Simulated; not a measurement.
# Cu2O4Cr2, PBE +U: a self-consistent calculation at fixed positions

Program: an electronic-structure code (development build), plane waves with its own PAW datasets. The cell matches entry 8104066 of the Crystallography Open Database, at 1.031 times its volume per atom.

## Input

Lengths are in Å, energies in eV and positions fractional. Keys for the starting density, mixing and convergence are left out.

```yaml
crystal:
  lattice:
    - [1.50210163, 0.86724217, 5.75904975]
    - [-3.00420325, 1.73448433, 11.5180995]
    - [0.0, -1.73447423, 5.75904975]
  atoms:
    - { symbol: Cu, position: [0.0, 0.0, 0.0], spin: 1.0 }
    - { symbol: Cu, position: [0.0, 0.5, 0.0], spin: 1.0 }
    - { symbol: O, position: [0.10792, 0.05396, 0.10792] }
    - { symbol: O, position: [0.10792, 0.55396, 0.10792] }
    - { symbol: O, position: [0.89208, 0.44604, 0.89208] }
    - { symbol: O, position: [0.89208, 0.94604, 0.89208] }
    - { symbol: Cr, position: [0.5, 0.25, 0.5], spin: 3.0 }
    - { symbol: Cr, position: [0.5, 0.75, 0.5], spin: 3.0 }
kpoints:
  mp_grid: { grid: [7, 4, 7], shift: [0.5, 0.0, 0.5] }
magnetization:
  spin_polarized: true
scf:
  occupations: { method: fermi_dirac }
hamiltonian:
  pseudopotentials: { kind: paw }
  xc: pbe
  hubbard:
    projectors: all-electron-ortho-atomic
    sites: [{ species: Cr, l: d, u: 4.6, j: 0.42 }]
basis:
  ecutwfc: 420
```

## Result

- Free energy: -22272.7649 eV per cell, -2784.0956 eV per atom (its zero depends on the PAW datasets)
- Energy extrapolated to zero smearing: -22272.7648 eV per cell
- Valence electrons: 90
- k-points at the start of the run: 60
- Spin: collinear
- Total spin moment of the cell: about 6.0 μB

Electrons near each atom are the smooth valence density's integral over a sphere (radii in Å: Cu 1.40, O 0.95, Cr 1.40). The spheres may overlap, only waves up to 11 Å⁻¹ are summed, and the values aren't ionic charges. The spin moments are the program's own, from other spheres that don't overlap.

| Atom | Electrons | Spin moment, μB |
|---|---|---|
| Cu 1 | 18.84 | -0.01 |
| Cu 2 | 18.84 | -0.01 |
| O 3 | 5.76 | -0.03 |
| O 4 | 5.76 | -0.03 |
| O 5 | 5.76 | -0.03 |
| O 6 | 5.76 | -0.03 |
| Cr 7 | 13.92 | 2.49 |
| Cr 8 | 13.92 | 2.49 |

Long-wave Fourier components of the smooth valence density, as its integral over the cell times exp(-iG·r), in electrons:

| h k l | d, Å | Re | Im |
|---|---|---|---|
| 1 2 1 | 5.759 | 0.59 | 0.00 |
| 2 4 2 | 2.880 | 36.2 | 0.00 |
| 0 2 0 | 2.573 | 22.7 | 0.00 |
| 1 0 0 | 2.573 | 22.7 | 0.00 |
| 0 0 1 | 2.573 | 22.7 | 0.00 |
| 0 2 1 | 2.491 | 45.9 | 0.00 |
| 1 2 0 | 2.491 | 45.9 | 0.00 |
| 1 0 1 | 2.491 | 45.9 | 0.00 |
| 1 4 1 | 2.229 | 26.8 | 0.00 |
| 2 2 1 | 2.229 | 26.8 | 0.00 |
| 1 2 2 | 2.229 | 26.8 | 0.00 |
| 1 4 2 | 2.078 | -2.64 | 0.00 |
| 2 4 1 | 2.078 | -2.64 | 0.00 |
| 2 2 2 | 2.078 | -2.64 | 0.00 |

This state isn't known to be the ground state.
